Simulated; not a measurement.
# K2ScF6NaZnAl2Se4, PBE: a self-consistent calculation at fixed positions

Program: an electronic-structure code (development build), plane waves with its own PAW datasets. The cell is a stack of two films. It was generated, and needn't be a real material.

## Input

Lengths are in Å, energies in eV and positions fractional. Keys for the starting density, mixing and convergence are left out.

```yaml
crystal:
  lattice:
    - [5.786455, -0.01874, -0.012045]
    - [0.01874, -5.781956, 0.001323]
    - [-0.02196, -0.002412, 10.486904]
  atoms:
    - { symbol: K, position: [0.954951, 0.733345, 0.127557] }
    - { symbol: K, position: [0.443496, 0.191671, 0.109209] }
    - { symbol: Sc, position: [0.439895, 0.67031, 0.342425] }
    - { symbol: F, position: [0.190371, 0.954614, 0.324471] }
    - { symbol: F, position: [0.630978, 0.934102, 0.317115] }
    - { symbol: F, position: [0.677168, 0.425282, 0.324111] }
    - { symbol: F, position: [0.198409, 0.444976, 0.329659] }
    - { symbol: F, position: [0.911831, 0.18385, 0.083694] }
    - { symbol: F, position: [0.420611, 0.725502, 0.134338] }
    - { symbol: Na, position: [0.940608, 0.198734, 0.332321] }
    - { symbol: Zn, position: [0.222928, 0.856064, 0.679352] }
    - { symbol: Al, position: [0.726075, 0.853323, 0.921457] }
    - { symbol: Se, position: [0.488344, 0.093808, 0.535782] }
    - { symbol: Se, position: [0.539257, 0.599506, 0.785533] }
    - { symbol: Se, position: [0.974277, 0.592649, 0.54624] }
    - { symbol: Se, position: [0.981878, 0.063369, 0.800211] }
    - { symbol: Al, position: [0.745235, 0.337833, 0.685796] }
kpoints:
  mp_grid: { grid: [3, 3, 2], shift: [0.0, 0.5, 0.0] }
magnetization:
  spin_polarized: false
scf:
  occupations: { method: fermi_dirac }
  lower_state_search: "off"
hamiltonian:
  pseudopotentials: { kind: paw }
  xc: pbe
basis:
  ecutwfc: 420
```

## Result

- Free energy: -37830.8737 eV per cell, -2225.3455 eV per atom (its zero depends on the PAW datasets)
- Energy extrapolated to zero smearing: -37830.7861 eV per cell
- Valence electrons: 162
- k-points at the start of the run: 10
- Spin: not polarised

Electrons near each atom are the smooth valence density's integral over a sphere (radii in Å: K 1.40, Sc 1.40, F 0.96, Na 1.40, Zn 1.40, Al 1.40, Se 1.40). The spheres may overlap, only waves up to 11 Å⁻¹ are summed, and the values aren't ionic charges.

| Atom | Electrons |
|---|---|
| K 1 | 7.88 |
| K 2 | 7.83 |
| Sc 3 | 10.09 |
| F 4 | 6.71 |
| F 5 | 6.74 |
| F 6 | 6.73 |
| F 7 | 6.74 |
| F 8 | 6.64 |
| F 9 | 6.67 |
| Na 10 | 8.76 |
| Zn 11 | 11.37 |
| Al 12 | 2.07 |
| Se 13 | 14.86 |
| Se 14 | 15.26 |
| Se 15 | 14.93 |
| Se 16 | 15.28 |
| Al 17 | 2.32 |

Long-wave Fourier components of the smooth valence density, as its integral over the cell times exp(-iG·r), in electrons:

| h k l | d, Å | Re | Im |
|---|---|---|---|
| 0 0 1 | 10.487 | -24.8 | -9.34 |
| 1 0 0 | 5.786 | -2.00 | -2.72 |
| 0 1 0 | 5.782 | 10.4 | 11.3 |
| 0 0 2 | 5.243 | -26.1 | 1.85 |
| 1 0 -1 | 5.075 | 3.44 | 1.00 |
| 0 1 1 | 5.064 | -3.98 | 2.28 |
| 0 1 -1 | 5.062 | 12.1 | -7.57 |
| 1 0 1 | 5.057 | 2.64 | 13.0 |
| 1 1 0 | 4.103 | 18.4 | -16.3 |
| 1 -1 0 | 4.077 | -5.62 | 1.85 |
| 1 0 -2 | 3.894 | 9.42 | 6.44 |
| 0 1 2 | 3.885 | 5.91 | -15.2 |
| 0 1 -2 | 3.883 | -8.65 | -6.40 |
| 1 0 2 | 3.877 | -5.04 | 1.82 |

This state isn't known to be the ground state.
